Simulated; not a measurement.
# Sn2Li4Au2, r2SCAN: a self-consistent calculation at fixed positions

Program: an electronic-structure code (development build), plane waves with its own PAW datasets. The cell is strained, with displaced atoms. It was generated, and needn't be a real material.

## Input

Lengths are in Å, energies in eV and positions fractional. Keys for the starting density, mixing and convergence are left out.

```yaml
crystal:
  lattice:
    - [-3.213787, 6.272524, 3.144734]
    - [3.155887, -0.034284, 3.155402]
    - [3.147293, 3.11586, -0.02569]
  atoms:
    - { symbol: Sn, position: [0.013368, 0.084864, 0.993511] }
    - { symbol: Sn, position: [0.520329, 0.399232, 0.972363] }
    - { symbol: Li, position: [0.240867, 0.750648, 0.457313] }
    - { symbol: Li, position: [0.732052, 0.20846, 0.475758] }
    - { symbol: Li, position: [0.089563, 0.415249, 0.31599] }
    - { symbol: Li, position: [0.63788, 0.824384, 0.280669] }
    - { symbol: Au, position: [0.375088, 0.115517, 0.76183] }
    - { symbol: Au, position: [0.891155, 0.684123, 0.611742] }
kpoints:
  mp_grid: { grid: [3, 5, 5], shift: [0.5, 0.5, 0.0] }
magnetization:
  spin_polarized: false
scf:
  occupations: { method: fermi_dirac, width: 0.0146 }
  lower_state_search: "off"
hamiltonian:
  pseudopotentials: { kind: paw }
  xc: r2scan
basis:
  ecutwfc: 500
```

## Result

- Free energy: -39226.1295 eV per cell, -4903.2662 eV per atom (its zero depends on the PAW datasets)
- Energy extrapolated to zero smearing: -39226.1287 eV per cell
- Valence electrons: 78
- k-points at the start of the run: 38
- Spin: not polarised

Electrons near each atom are the smooth valence density's integral over a sphere (radii in Å: Sn 1.40, Li 1.40, Au 1.40). The spheres may overlap, only waves up to 11 Å⁻¹ are summed, and the values aren't ionic charges.

| Atom | Electrons |
|---|---|
| Sn 1 | 12.70 |
| Sn 2 | 12.57 |
| Li 3 | 2.97 |
| Li 4 | 2.98 |
| Li 5 | 3.08 |
| Li 6 | 2.98 |
| Au 7 | 18.14 |
| Au 8 | 18.24 |

Long-wave Fourier components of the smooth valence density, as the integral over the cell of the density times exp(-iG·r), in electrons:

| h k l | d, Å | Re | Im |
|---|---|---|---|
| 1 0 0 | 7.307 | 1.61 | -0.17 |
| 0 1 0 | 3.822 | 5.09 | -6.31 |
| 0 1 1 | 3.792 | 9.05 | -14.6 |
| 1 0 1 | 3.787 | -4.88 | -11.4 |
| 1 -1 0 | 3.662 | 14.0 | -25.3 |
| 2 0 0 | 3.654 | 17.8 | 18.3 |
| 0 0 1 | 3.649 | 4.09 | 19.6 |
| 1 1 1 | 3.609 | 17.3 | -23.0 |
| 1 -1 -1 | 3.166 | -8.80 | 1.15 |
| 1 1 0 | 3.165 | -8.78 | 4.50 |
| 2 0 1 | 3.134 | -4.96 | -6.31 |
| 1 0 -1 | 2.912 | -11.1 | -2.10 |
| 2 -1 0 | 2.909 | 2.27 | 12.2 |
| 2 1 1 | 2.869 | 2.27 | -6.09 |

This state isn't known to be the ground state.
